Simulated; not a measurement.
# SbFe2Na3O6, PBE: a self-consistent calculation at fixed positions

Program: an electronic-structure code (development build), plane waves with its own PAW datasets. The cell is strained, with displaced atoms. It was generated, and needn't be a real material.

## Input

Lengths are in Å, energies in eV and positions fractional. Keys for the starting density, mixing and convergence are left out.

```yaml
crystal:
  lattice:
    - [2.689177, 4.634058, -0.003637]
    - [2.635216, -4.602877, -0.00162]
    - [1.785521, 0.011602, -5.366591]
  atoms:
    - { symbol: Sb, position: [0.999522, 0.001341, 0.99491] }
    - { symbol: Fe, position: [0.66495, 0.328233, 0.00418] }
    - { symbol: Fe, position: [0.333811, 0.662807, 0.996428] }
    - { symbol: Na, position: [0.502305, 0.505137, 0.497588] }
    - { symbol: Na, position: [0.842918, 0.174072, 0.497281] }
    - { symbol: Na, position: [0.170251, 0.832702, 0.499325] }
    - { symbol: O, position: [0.622693, 0.932392, 0.204422] }
    - { symbol: O, position: [0.069339, 0.380722, 0.794079] }
    - { symbol: O, position: [0.380728, 0.067029, 0.785879] }
    - { symbol: O, position: [0.924533, 0.614934, 0.220009] }
    - { symbol: O, position: [0.752341, 0.746323, 0.802065] }
    - { symbol: O, position: [0.250886, 0.250238, 0.198169] }
kpoints:
  mp_grid: { grid: [4, 4, 4], shift: [0.0, 0.5, 0.5] }
magnetization:
  spin_polarized: false
scf:
  occupations: { method: fermi_dirac }
  lower_state_search: "off"
hamiltonian:
  pseudopotentials: { kind: paw }
  xc: pbe
basis:
  ecutwfc: 420
```

## Result

- Free energy: -23308.9402 eV per cell, -1942.4117 eV per atom (its zero depends on the PAW datasets)
- Energy extrapolated to zero smearing: -23308.8984 eV per cell
- Valence electrons: 110
- k-points at the start of the run: 32
- Spin: not polarised

Electrons near each atom are the smooth valence density's integral over a sphere (radii in Å: Sb 1.40, Fe 1.40, Na 1.40, O 0.95). The spheres may overlap, only waves up to 11 Å⁻¹ are summed, and the values aren't ionic charges.

| Atom | Electrons |
|---|---|
| Sb 1 | 14.00 |
| Fe 2 | 15.71 |
| Fe 3 | 15.70 |
| Na 4 | 8.53 |
| Na 5 | 8.50 |
| Na 6 | 8.52 |
| O 7 | 5.71 |
| O 8 | 5.72 |
| O 9 | 5.69 |
| O 10 | 5.68 |
| O 11 | 5.72 |
| O 12 | 5.70 |

Long-wave Fourier components of the smooth valence density, as its integral over the cell times exp(-iG·r), in electrons:

| h k l | d, Å | Re | Im |
|---|---|---|---|
| 0 0 1 | 5.365 | 25.5 | -0.01 |
| 1 -1 0 | 4.618 | 0.43 | 0.53 |
| 1 0 0 | 4.452 | -0.33 | 0.04 |
| 0 1 0 | 4.411 | -0.87 | -0.46 |
| 1 0 1 | 4.022 | -0.40 | 0.61 |
| 0 1 1 | 3.991 | -1.00 | -0.19 |
| 1 -1 1 | 3.501 | -1.43 | 0.91 |
| 1 -1 -1 | 3.499 | -0.71 | 0.60 |
| 1 0 -1 | 3.035 | -4.68 | -0.06 |
| 0 1 -1 | 3.022 | -2.16 | -1.09 |
| 0 0 2 | 2.682 | 26.9 | 1.12 |
| 1 0 2 | 2.648 | -3.90 | 1.11 |
| 2 -1 0 | 2.642 | 7.96 | 0.52 |
| 0 1 2 | 2.638 | -5.52 | -0.78 |

This state isn't known to be the ground state.
